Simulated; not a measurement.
# Rb2La2H5, revPBE: a self-consistent calculation at fixed positions

Program: an electronic-structure code (development build), plane waves with its own PAW datasets. The cell is a known structure type with other elements put in, then strained and with its atoms displaced. It was generated, and needn't be a real material.

## Input

Lengths are in Å, energies in eV and positions fractional. Keys for the starting density, mixing and convergence are left out.

```yaml
crystal:
  lattice:
    - [-0.11904, 4.219373, -0.115485]
    - [6.204641, -2.286416, 0.129976]
    - [1.270151, 0.169474, -7.187715]
  atoms:
    - { symbol: Rb, position: [0.58181, 0.180036, 0.12327] }
    - { symbol: Rb, position: [0.4208, 0.79321, 0.845121] }
    - { symbol: La, position: [0.872186, 0.707494, 0.420059] }
    - { symbol: La, position: [0.172506, 0.273278, 0.599776] }
    - { symbol: H, position: [0.707076, 0.343915, 0.553613] }
    - { symbol: H, position: [0.309445, 0.636062, 0.509839] }
    - { symbol: H, position: [0.95098, 0.995554, 0.502125] }
    - { symbol: H, position: [0.868833, 0.717109, 0.167507] }
    - { symbol: H, position: [0.108921, 0.291988, 0.849462] }
kpoints:
  mp_grid: { grid: [5, 3, 3], shift: [0.0, 0.0, 0.5] }
magnetization:
  spin_polarized: false
scf:
  occupations: { method: fermi_dirac }
  lower_state_search: "off"
hamiltonian:
  pseudopotentials: { kind: paw }
  xc: revpbe
basis:
  ecutwfc: 420
```

## Result

- Free energy: -19136.5227 eV per cell, -2126.2803 eV per atom (its zero depends on the PAW datasets)
- Energy extrapolated to zero smearing: -19136.4543 eV per cell
- Valence electrons: 45
- k-points at the start of the run: 23
- Spin: not polarised

Electrons near each atom are the smooth valence density's integral over a sphere (radii in Å: Rb 1.40, La 1.40, H 0.66). The spheres may overlap, only waves up to 11 Å⁻¹ are summed, and the values aren't ionic charges.

| Atom | Electrons |
|---|---|
| Rb 1 | 7.48 |
| Rb 2 | 7.48 |
| La 3 | 8.48 |
| La 4 | 8.50 |
| H 5 | 0.72 |
| H 6 | 0.72 |
| H 7 | 0.77 |
| H 8 | 0.73 |
| H 9 | 0.73 |

Long-wave Fourier components of the smooth valence density, as its integral over the cell times exp(-iG·r), in electrons:

| h k l | d, Å | Re | Im |
|---|---|---|---|
| 0 0 1 | 7.194 | -7.35 | 2.25 |
| 0 1 0 | 6.054 | 0.73 | 0.14 |
| 0 1 1 | 5.061 | 5.67 | -1.49 |
| 0 1 -1 | 4.297 | 4.64 | -0.57 |
| 1 -1 0 | 4.059 | 0.28 | -0.34 |
| 1 0 0 | 3.897 | -1.11 | -0.46 |
| 0 0 2 | 3.597 | 4.72 | -1.52 |
| 1 0 1 | 3.587 | -1.29 | -0.31 |
| 1 -1 -1 | 3.538 | 0.10 | 0.33 |
| 1 -1 1 | 3.532 | -20.0 | 1.88 |
| 0 1 2 | 3.344 | -16.6 | -1.75 |
| 1 0 -1 | 3.287 | -17.5 | 1.34 |
| 0 2 0 | 3.027 | -14.7 | -1.88 |
| 1 -2 0 | 3.014 | -3.18 | 1.00 |

This state isn't known to be the ground state.
